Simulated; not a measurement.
# CdH2Cl2, Hartree-Fock: a self-consistent calculation at fixed positions

Program: an electronic-structure code (development build), plane waves with its own PAW datasets. The cell is a known structure type with other elements put in, at an estimated volume. It was generated, and needn't be a real material.

## Input

Lengths are in Å, energies in eV and positions fractional. Keys for the starting density, mixing and convergence are left out.

```yaml
crystal:
  lattice:
    - [4.058532, 4.113497, 0.0]
    - [4.058532, -4.113497, 0.0]
    - [0.0, 0.0, -3.929784]
  atoms:
    - { symbol: Cd, position: [0.0, 0.0, 0.0] }
    - { symbol: H, position: [0.25, 0.75, 0.0] }
    - { symbol: H, position: [0.75, 0.25, 0.0] }
    - { symbol: Cl, position: [0.226, 0.226, 0.5] }
    - { symbol: Cl, position: [0.774, 0.774, 0.5] }
kpoints:
  mp_grid: { grid: [2, 2, 4], shift: [0, 0, 0] }
magnetization:
  spin_polarized: false
scf:
  occupations: { method: fermi_dirac, width: 0.0193 }
hamiltonian:
  pseudopotentials: { kind: paw }
  xc: hf
basis:
  ecutwfc: 420
```

## Result

The hybrid ran on the mesh above. Its free energy and density were then corrected to a 3×3×5 mesh, by adding the change that a PBE run showed between the two meshes.

- Free energy: -10353.3781 eV per cell, -2070.6756 eV per atom (its zero depends on the PAW datasets)
- Valence electrons: 36
- k-points at the start of the run: 9
- Spin: not polarised

Electrons near each atom are the smooth valence density's integral over a sphere (radii in Å: Cd 1.40, H 0.66, Cl 1.28). The spheres may overlap, only waves up to 11 Å⁻¹ are summed, and the values aren't ionic charges.

| Atom | Electrons |
|---|---|
| Cd 1 | 18.46 |
| H 2 | 0.43 |
| H 3 | 0.43 |
| Cl 4 | 6.16 |
| Cl 5 | 6.16 |

Long-wave Fourier components of the smooth valence density, as its integral over the cell times exp(-iG·r), in electrons:

| h k l | d, Å | Re | Im |
|---|---|---|---|
| 0 1 0 | 5.778 | 19.3 | 0.00 |
| 1 0 0 | 5.778 | 19.3 | 0.00 |
| 1 -1 0 | 4.114 | 24.0 | 0.00 |
| 1 1 0 | 4.059 | 7.70 | 0.00 |
| 0 0 1 | 3.930 | 7.18 | 0.00 |
| 0 1 1 | 3.249 | 12.9 | 0.00 |
| 0 1 -1 | 3.249 | 12.9 | 0.00 |
| 1 0 1 | 3.249 | 12.9 | 0.00 |
| 1 0 -1 | 3.249 | 12.9 | 0.00 |
| 0 2 0 | 2.889 | 5.83 | 0.00 |
| 2 0 0 | 2.889 | 5.83 | 0.00 |
| 1 -1 1 | 2.841 | 5.50 | 0.00 |
| 1 -1 -1 | 2.841 | 5.50 | 0.00 |
| 1 1 1 | 2.823 | 20.0 | 0.00 |

This state isn't known to be the ground state.
